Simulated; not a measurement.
# Si2Ca2Sb2, r2SCAN: a self-consistent calculation at fixed positions

Program: an electronic-structure code (development build), plane waves with its own PAW datasets. The cell is a known structure type with other elements put in, at an estimated volume. It was generated, and needn't be a real material.

## Input

Lengths are in Å, energies in eV and positions fractional. Keys for the starting density, mixing and convergence are left out.

```yaml
crystal:
  lattice:
    - [2.279871, 3.948849, 0.0]
    - [-2.279871, 3.948849, 0.0]
    - [0.0, 0.0, 7.710775]
  atoms:
    - { symbol: Si, position: [0.3333, 0.3334, 0.25] }
    - { symbol: Si, position: [0.6666, 0.6667, 0.75] }
    - { symbol: Ca, position: [0.0, 0.0, 0.0] }
    - { symbol: Ca, position: [0.0, 0.0, 0.5] }
    - { symbol: Sb, position: [0.3333, 0.3334, 0.75] }
    - { symbol: Sb, position: [0.6666, 0.6667, 0.25] }
kpoints:
  mp_grid: { grid: [5, 5, 3], shift: [0.0, 0.0, 0.0] }
magnetization:
  spin_polarized: false
scf:
  occupations: { method: fermi_dirac }
  lower_state_search: "off"
hamiltonian:
  pseudopotentials: { kind: paw }
  xc: r2scan
basis:
  ecutwfc: 500
```

## Result

- Free energy: -17920.7645 eV per cell, -2986.7941 eV per atom (its zero depends on the PAW datasets)
- Energy extrapolated to zero smearing: -17920.6908 eV per cell
- Valence electrons: 58
- k-points at the start of the run: 18
- Spin: not polarised

Electrons near each atom are the smooth valence density's integral over a sphere (radii in Å: Si 1.40, Ca 1.40, Sb 1.40). The spheres may overlap, only waves up to 11 Å⁻¹ are summed, and the values aren't ionic charges.

| Atom | Electrons |
|---|---|
| Si 1 | 3.30 |
| Si 2 | 3.30 |
| Ca 3 | 8.47 |
| Ca 4 | 8.47 |
| Sb 5 | 13.29 |
| Sb 6 | 13.29 |

Long-wave Fourier components of the smooth valence density, as its integral over the cell times exp(-iG·r), in electrons:

| h k l | d, Å | Re | Im |
|---|---|---|---|
| 0 1 0 | 3.949 | 0.82 | 0.00 |
| 1 0 0 | 3.949 | 0.82 | 0.00 |
| 1 1 0 | 3.949 | 0.83 | 0.00 |
| 0 0 2 | 3.855 | -11.4 | 0.00 |
| 0 1 1 | 3.515 | 14.6 | 0.00 |
| 0 1 -1 | 3.515 | -14.6 | 0.00 |
| 1 0 1 | 3.515 | 14.6 | 0.00 |
| 1 0 -1 | 3.515 | -14.6 | 0.00 |
| 1 1 1 | 3.515 | -14.6 | 0.00 |
| 1 1 -1 | 3.515 | 14.6 | 0.00 |
| 0 1 2 | 2.759 | 19.4 | 0.00 |
| 0 1 -2 | 2.759 | 19.4 | 0.00 |
| 1 0 2 | 2.759 | 19.4 | 0.00 |
| 1 0 -2 | 2.759 | 19.4 | 0.00 |

This state isn't known to be the ground state.
